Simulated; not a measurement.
# Sr2NBr, a composed functional: a self-consistent calculation at fixed positions

Program: an electronic-structure code (development build), plane waves with its own PAW datasets. The cell is disordered. It was generated, and needn't be a real material.

## Input

Lengths are in Å, energies in eV and positions fractional. Keys for the starting density, mixing and convergence are left out.

```yaml
crystal:
  lattice:
    - [4.40088, -0.534965, -0.481682]
    - [-0.161947, 5.128201, -0.547939]
    - [-0.869517, -0.105032, 4.940179]
  atoms:
    - { symbol: Sr, position: [0.40366, 0.067329, 0.861787] }
    - { symbol: Sr, position: [0.937555, 0.668221, 0.172892] }
    - { symbol: "N", position: [0.066405, 0.207181, 0.368796] }
    - { symbol: Br, position: [0.533575, 0.525777, 0.554243] }
kpoints:
  mp_grid: { grid: [4, 4, 4], shift: [0.5, 0.0, 0.0] }
magnetization:
  spin_polarized: false
scf:
  occupations: { method: cold, width: 0.0233 }
  lower_state_search: "off"
hamiltonian:
  pseudopotentials: { kind: paw }
  xc: { exchange: rpw86, correlation: lda }
basis:
  ecutwfc: 420
```

## Result

- Free energy: -10503.0562 eV per cell, -2625.7640 eV per atom (its zero depends on the PAW datasets)
- Energy extrapolated to zero smearing: -10503.0563 eV per cell
- Valence electrons: 32
- k-points at the start of the run: 32
- Spin: not polarised

Electrons near each atom are the smooth valence density's integral over a sphere (radii in Å: Sr 1.40, N 1.02, Br 1.40). The spheres may overlap, only waves up to 11 Å⁻¹ are summed, and the values aren't ionic charges.

| Atom | Electrons |
|---|---|
| Sr 1 | 8.04 |
| Sr 2 | 8.11 |
| N 3 | 4.56 |
| Br 4 | 6.19 |

Long-wave Fourier components of the smooth valence density, as the integral over the cell of the density times exp(-iG·r), in electrons:

| h k l | d, Å | Re | Im |
|---|---|---|---|
| 0 1 0 | 5.039 | -0.74 | -0.36 |
| 0 0 1 | 4.757 | -0.22 | -2.60 |
| 1 0 0 | 4.218 | 0.44 | -1.84 |
| 0 1 -1 | 3.787 | 2.03 | -1.49 |
| 1 0 -1 | 3.757 | -2.39 | 11.8 |
| 1 -1 0 | 3.565 | 2.80 | -7.36 |
| 0 1 1 | 3.204 | 6.63 | 6.31 |
| 1 -1 -1 | 3.055 | -7.17 | -4.63 |
| 1 1 0 | 2.981 | -6.05 | -2.67 |
| 1 1 -1 | 2.971 | -7.73 | 3.18 |
| 1 0 1 | 2.774 | 1.97 | -9.59 |
| 1 -1 1 | 2.686 | -4.14 | -7.42 |
| 0 2 0 | 2.520 | -0.04 | -8.16 |
| 1 0 -2 | 2.398 | -6.98 | 1.97 |

This state isn't known to be the ground state.
